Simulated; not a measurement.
# Ni4H4Sn4Ce4, a composed functional: a self-consistent calculation at fixed positions

Program: an electronic-structure code (development build), plane waves with its own PAW datasets. The cell is strained, with displaced atoms. It was generated, and needn't be a real material.

## Input

Lengths are in Å, energies in eV and positions fractional. Keys for the starting density, mixing and convergence are left out.

```yaml
crystal:
  lattice:
    - [7.020276, 0.012092, -0.027858]
    - [0.014111, 8.194097, 0.011571]
    - [-0.016927, 0.006025, 4.273238]
  atoms:
    - { symbol: Ni, position: [0.780152, 0.895912, 0.223842] }
    - { symbol: Ni, position: [0.201866, 0.100285, 0.733235] }
    - { symbol: Ni, position: [0.706403, 0.395587, 0.753071] }
    - { symbol: Ni, position: [0.288515, 0.595342, 0.22408] }
    - { symbol: H, position: [0.424108, 0.07577, 0.770745] }
    - { symbol: H, position: [0.572273, 0.926563, 0.267365] }
    - { symbol: H, position: [0.063526, 0.572359, 0.251874] }
    - { symbol: H, position: [0.937777, 0.423258, 0.763794] }
    - { symbol: Sn, position: [0.666191, 0.584602, 0.252285] }
    - { symbol: Sn, position: [0.327897, 0.428118, 0.756152] }
    - { symbol: Sn, position: [0.83282, 0.071063, 0.766857] }
    - { symbol: Sn, position: [0.175571, 0.924827, 0.258983] }
    - { symbol: Ce, position: [0.009281, 0.302113, 0.216218] }
    - { symbol: Ce, position: [0.995338, 0.699116, 0.704196] }
    - { symbol: Ce, position: [0.488063, 0.808008, 0.712928] }
    - { symbol: Ce, position: [0.507816, 0.185743, 0.209554] }
kpoints:
  mp_grid: { grid: [3, 3, 4], shift: [0.5, 0.0, 0.0] }
magnetization:
  spin_polarized: false
scf:
  occupations: { method: fermi_dirac }
  lower_state_search: standard
hamiltonian:
  pseudopotentials: { kind: paw }
  xc: { exchange: r2scan, correlation: pbesol }
basis:
  ecutwfc: 500
```

## Result

- Free energy: -74062.5540 eV per cell, -4628.9096 eV per atom (its zero depends on the PAW datasets)
- Energy extrapolated to zero smearing: -74062.2328 eV per cell
- Valence electrons: 180
- k-points at the start of the run: 19
- Spin: not polarised

Electrons near each atom are the smooth valence density's integral over a sphere (radii in Å: Ni 1.38, H 0.66, Sn 1.40, Ce 1.40). The spheres may overlap, only waves up to 11 Å⁻¹ are summed, and the values aren't ionic charges.

| Atom | Electrons |
|---|---|
| Ni 1 | 18.06 |
| Ni 2 | 17.99 |
| Ni 3 | 17.84 |
| Ni 4 | 17.97 |
| H 5 | 0.75 |
| H 6 | 0.79 |
| H 7 | 0.74 |
| H 8 | 0.73 |
| Sn 9 | 12.54 |
| Sn 10 | 12.55 |
| Sn 11 | 12.57 |
| Sn 12 | 12.57 |
| Ce 13 | 9.41 |
| Ce 14 | 9.42 |
| Ce 15 | 9.45 |
| Ce 16 | 9.42 |

Long-wave Fourier components of the smooth valence density, as its integral over the cell times exp(-iG·r), in electrons:

| h k l | d, Å | Re | Im |
|---|---|---|---|
| 0 1 0 | 8.194 | 1.28 | 0.88 |
| 1 0 0 | 7.020 | -0.65 | -0.77 |
| 1 1 0 | 5.340 | 17.4 | -0.08 |
| 1 -1 0 | 5.322 | 18.7 | 2.50 |
| 0 0 1 | 4.273 | 4.23 | 0.20 |
| 0 2 0 | 4.097 | 22.9 | -0.12 |
| 0 1 1 | 3.793 | 30.6 | -3.13 |
| 0 1 -1 | 3.784 | -32.9 | -3.61 |
| 1 0 -1 | 3.663 | -1.25 | 1.00 |
| 1 0 1 | 3.637 | -0.85 | 4.49 |
| 1 2 0 | 3.544 | -28.7 | -4.03 |
| 1 -2 0 | 3.533 | 27.1 | -1.68 |
| 2 0 0 | 3.510 | -46.3 | -3.60 |
| 1 -1 -1 | 3.345 | -18.9 | 5.56 |

This state isn't known to be the ground state.
